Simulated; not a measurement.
# Hg2Y2Re2, PBE: a self-consistent calculation at fixed positions

Program: an electronic-structure code (development build), plane waves with its own PAW datasets. The cell is a known structure type with other elements put in, then strained and with its atoms displaced. It was generated, and needn't be a real material.

## Input

Lengths are in Å, energies in eV and positions fractional. Keys for the starting density, mixing and convergence are left out.

```yaml
crystal:
  lattice:
    - [4.657278, 0.033712, 0.011292]
    - [-2.299443, 3.944753, -0.00783]
    - [0.016945, -0.003785, 6.872286]
  atoms:
    - { symbol: Hg, position: [0.309735, 0.62823, 0.230573] }
    - { symbol: Hg, position: [0.681328, 0.33452, 0.735823] }
    - { symbol: "Y", position: [0.060647, 0.007966, 0.016342] }
    - { symbol: "Y", position: [0.949478, 0.014527, 0.518099] }
    - { symbol: Re, position: [0.379727, 0.759319, 0.74413] }
    - { symbol: Re, position: [0.696517, 0.350992, 0.273387] }
kpoints:
  mp_grid: { grid: [5, 5, 3], shift: [0.0, 0.5, 0.0] }
magnetization:
  spin_polarized: false
scf:
  occupations: { method: fermi_dirac }
  lower_state_search: "off"
hamiltonian:
  pseudopotentials: { kind: paw }
  xc: pbe
basis:
  ecutwfc: 420
```

## Result

- Free energy: -57054.9607 eV per cell, -9509.1601 eV per atom (its zero depends on the PAW datasets)
- Energy extrapolated to zero smearing: -57054.8226 eV per cell
- Valence electrons: 92
- k-points at the start of the run: 38
- Spin: not polarised

Electrons near each atom are the smooth valence density's integral over a sphere (radii in Å: Hg 1.40, Y 1.40, Re 1.40). The spheres may overlap, only waves up to 11 Å⁻¹ are summed, and the values aren't ionic charges.

| Atom | Electrons |
|---|---|
| Hg 1 | 18.94 |
| Hg 2 | 19.08 |
| Y 3 | 8.97 |
| Y 4 | 9.10 |
| Re 5 | 13.79 |
| Re 6 | 13.60 |

Long-wave Fourier components of the smooth valence density, as its integral over the cell times exp(-iG·r), in electrons:

| h k l | d, Å | Re | Im |
|---|---|---|---|
| 0 0 1 | 6.872 | -1.84 | 0.29 |
| 1 0 0 | 4.041 | -10.0 | 2.06 |
| 1 -1 0 | 3.989 | -15.7 | 0.37 |
| 0 1 0 | 3.961 | -9.81 | -0.97 |
| 1 0 1 | 3.489 | -10.1 | -12.6 |
| 1 0 -1 | 3.478 | 11.0 | -3.49 |
| 1 -1 1 | 3.457 | 10.4 | -4.73 |
| 1 -1 -1 | 3.443 | -7.98 | 2.71 |
| 0 0 2 | 3.436 | -33.5 | -6.42 |
| 0 1 -1 | 3.434 | -4.61 | -5.49 |
| 0 1 1 | 3.430 | 5.11 | 12.0 |
| 1 0 2 | 2.622 | 20.8 | -1.97 |
| 1 0 -2 | 2.613 | 26.7 | -1.46 |
| 1 -1 2 | 2.610 | 30.3 | -0.12 |

This state isn't known to be the ground state.
